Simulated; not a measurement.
# P6Sr2, PBE: a self-consistent calculation at fixed positions

Program: an electronic-structure code (development build), plane waves with its own PAW datasets. The cell is strained, with displaced atoms. It was generated, and needn't be a real material.

## Input

Lengths are in Å, energies in eV and positions fractional. Keys for the starting density, mixing and convergence are left out.

```yaml
crystal:
  lattice:
    - [4.526731, 3.616694, 0.014197]
    - [4.49163, -3.572389, 0.037005]
    - [2.190811, 0.027242, -5.069546]
  atoms:
    - { symbol: P, position: [0.035951, 0.995081, 0.668564] }
    - { symbol: P, position: [0.987937, 0.968986, 0.304205] }
    - { symbol: Sr, position: [0.335492, 0.323717, 0.837506] }
    - { symbol: Sr, position: [0.693183, 0.661669, 0.117629] }
    - { symbol: P, position: [0.421558, 0.857859, 0.678365] }
    - { symbol: P, position: [0.105938, 0.605851, 0.343169] }
    - { symbol: P, position: [0.581201, 0.132119, 0.344924] }
    - { symbol: P, position: [0.884678, 0.400217, 0.670237] }
kpoints:
  mp_grid: { grid: [4, 4, 4], shift: [0.5, 0.0, 0.5] }
magnetization:
  spin_polarized: false
scf:
  occupations: { method: methfessel_paxton, width: 0.28 }
  lower_state_search: "off"
hamiltonian:
  pseudopotentials: { kind: paw }
  xc: pbe
basis:
  ecutwfc: 420
```

## Result

- Free energy: -11626.7256 eV per cell, -1453.3407 eV per atom (its zero depends on the PAW datasets)
- Energy extrapolated to zero smearing: -11626.7281 eV per cell
- Valence electrons: 50
- k-points at the start of the run: 32
- Spin: not polarised

Electrons near each atom are the smooth valence density's integral over a sphere (radii in Å: P 1.39, Sr 1.40). The spheres may overlap, only waves up to 11 Å⁻¹ are summed, and the values aren't ionic charges.

| Atom | Electrons |
|---|---|
| P 1 | 4.84 |
| P 2 | 5.05 |
| Sr 3 | 8.12 |
| Sr 4 | 8.10 |
| P 5 | 4.81 |
| P 6 | 5.11 |
| P 7 | 4.73 |
| P 8 | 4.84 |

Long-wave Fourier components of the smooth valence density, as its integral over the cell times exp(-iG·r), in electrons:

| h k l | d, Å | Re | Im |
|---|---|---|---|
| 1 0 0 | 5.451 | -0.08 | 0.25 |
| 0 1 0 | 5.416 | -1.18 | 0.73 |
| 0 0 1 | 5.082 | -0.81 | 1.47 |
| 1 0 1 | 4.325 | 3.32 | -0.12 |
| 0 1 1 | 4.280 | 2.46 | 0.37 |
| 1 1 0 | 4.149 | -4.11 | 0.51 |
| 1 1 1 | 4.093 | -2.52 | -1.82 |
| 1 -1 0 | 3.594 | 6.21 | -2.54 |
| 0 1 -1 | 3.315 | -11.1 | 1.08 |
| 1 0 -1 | 3.310 | -11.1 | 2.71 |
| 1 -1 1 | 2.943 | 6.66 | 0.12 |
| 1 -1 -1 | 2.926 | 8.68 | -1.03 |
| 2 1 1 | 2.752 | 3.40 | 0.09 |
| 1 1 -1 | 2.732 | -4.03 | -0.66 |

This state isn't known to be the ground state.
